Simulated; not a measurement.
# PbCdLi2, a composed functional: a self-consistent calculation at fixed positions

Program: an electronic-structure code (development build), plane waves with its own PAW datasets. The cell matches entry 1524769 of the Crystallography Open Database, at 0.950 times its volume per atom.

## Input

Lengths are in Å, energies in eV and positions fractional. Keys for the starting density, mixing and convergence are left out.

```yaml
crystal:
  lattice:
    - [0.0, 3.360786, 3.360786]
    - [3.360786, 0.0, 3.360786]
    - [3.360786, 3.360786, 0.0]
  atoms:
    - { symbol: Pb, position: [0.5, 0.5, 0.5] }
    - { symbol: Cd, position: [0.0, 0.0, 0.0] }
    - { symbol: Li, position: [0.25, 0.25, 0.25] }
    - { symbol: Li, position: [0.75, 0.75, 0.75] }
kpoints:
  mp_grid: { grid: [5, 5, 5], shift: [0.0, 0.0, 0.0] }
magnetization:
  spin_polarized: false
scf:
  occupations: { method: fermi_dirac, width: 0.0333 }
  lower_state_search: "off"
hamiltonian:
  pseudopotentials: { kind: paw }
  xc: { exchange: r2scan, correlation: pbe }
basis:
  ecutwfc: 500
```

## Result

- Free energy: -20598.1756 eV per cell, -5149.5439 eV per atom (its zero depends on the PAW datasets)
- Energy extrapolated to zero smearing: -20598.1664 eV per cell
- Valence electrons: 40
- k-points at the start of the run: 10
- Spin: not polarised

Electrons near each atom are the smooth valence density's integral over a sphere (radii in Å: Pb 1.40, Cd 1.40, Li 1.40). The spheres may overlap, only waves up to 11 Å⁻¹ are summed, and the values aren't ionic charges.

| Atom | Electrons |
|---|---|
| Pb 1 | 12.12 |
| Cd 2 | 18.71 |
| Li 3 | 2.73 |
| Li 4 | 2.73 |

Long-wave Fourier components of the smooth valence density, as the integral over the cell of the density times exp(-iG·r), in electrons:

| h k l | d, Å | Re | Im |
|---|---|---|---|
| 0 0 1 | 3.881 | 6.10 | 0.00 |
| 0 1 0 | 3.881 | 6.10 | 0.00 |
| 1 0 0 | 3.881 | 6.10 | 0.00 |
| 1 1 1 | 3.881 | 6.10 | 0.00 |
| 0 1 1 | 3.361 | 18.9 | 0.00 |
| 1 0 1 | 3.361 | 18.9 | 0.00 |
| 1 1 0 | 3.361 | 18.9 | 0.00 |
| 1 2 1 | 2.376 | 19.9 | 0.00 |
| 2 1 1 | 2.376 | 19.9 | 0.00 |
| 0 1 -1 | 2.376 | 19.9 | 0.00 |
| 1 0 -1 | 2.376 | 19.9 | 0.00 |
| 1 1 2 | 2.376 | 19.9 | 0.00 |
| 1 -1 0 | 2.376 | 19.9 | 0.00 |
| 0 1 2 | 2.027 | 5.08 | 0.00 |

This state isn't known to be the ground state.
